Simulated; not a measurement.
# Ge2CsAl2, PBE0: a self-consistent calculation at fixed positions

Program: an electronic-structure code (development build), plane waves with its own PAW datasets. The cell is a known structure type with other elements put in, then strained and with its atoms displaced. It was generated, and needn't be a real material.

## Input

Lengths are in Å, energies in eV and positions fractional. Keys for the starting density, mixing and convergence are left out.

```yaml
crystal:
  lattice:
    - [0.061086, 4.41798, -0.100218]
    - [4.181438, 0.061086, -0.142662]
    - [2.350563, 2.400614, -7.453988]
  atoms:
    - { symbol: Ge, position: [0.254152, 0.38361, 0.289794] }
    - { symbol: Ge, position: [0.689697, 0.557422, 0.754388] }
    - { symbol: Cs, position: [0.0106, 0.985936, 0.998941] }
    - { symbol: Al, position: [0.770484, 0.223003, 0.482611] }
    - { symbol: Al, position: [0.243006, 0.677143, 0.533787] }
kpoints:
  mp_grid: { grid: [3, 3, 2], shift: [0, 0, 0] }
magnetization:
  spin_polarized: false
scf:
  occupations: { method: fermi_dirac }
hamiltonian:
  pseudopotentials: { kind: paw }
  xc: pbe0
basis:
  ecutwfc: 420
```

## Result

The hybrid ran on the mesh above. Its free energy and density were then corrected to a 4×5×3 mesh, by adding the change that a PBE run showed between the two meshes.

- Free energy: -15341.3200 eV per cell, -3068.2640 eV per atom (its zero depends on the PAW datasets)
- Valence electrons: 43
- k-points at the start of the run: 10
- Spin: not polarised

Electrons near each atom are the smooth valence density's integral over a sphere (radii in Å: Ge 1.40, Cs 1.40, Al 1.40). The spheres may overlap, only waves up to 11 Å⁻¹ are summed, and the values aren't ionic charges.

| Atom | Electrons |
|---|---|
| Ge 1 | 12.98 |
| Ge 2 | 12.79 |
| Cs 3 | 6.73 |
| Al 4 | 2.08 |
| Al 5 | 1.95 |

Long-wave Fourier components of the smooth valence density, as its integral over the cell times exp(-iG·r), in electrons:

| h k l | d, Å | Re | Im |
|---|---|---|---|
| 0 0 1 | 7.315 | -0.08 | 0.66 |
| 1 0 1 | 4.277 | -16.7 | -1.12 |
| 1 0 0 | 4.176 | 0.58 | -1.19 |
| 0 1 1 | 4.084 | -4.75 | 0.04 |
| 0 1 0 | 3.947 | -14.4 | -3.22 |
| 0 0 2 | 3.658 | -14.2 | 5.59 |
| 1 0 2 | 3.345 | 11.8 | -0.96 |
| 0 1 2 | 3.277 | 22.9 | -1.37 |
| 1 0 -1 | 3.204 | 21.9 | 5.93 |
| 0 1 -1 | 3.075 | 14.7 | 4.15 |
| 1 1 1 | 3.073 | 20.8 | 4.12 |
| 1 -1 0 | 2.994 | 15.3 | -0.21 |
| 1 1 2 | 2.915 | 5.94 | 0.41 |
| 1 -1 -1 | 2.787 | -11.7 | -2.50 |

This state isn't known to be the ground state.
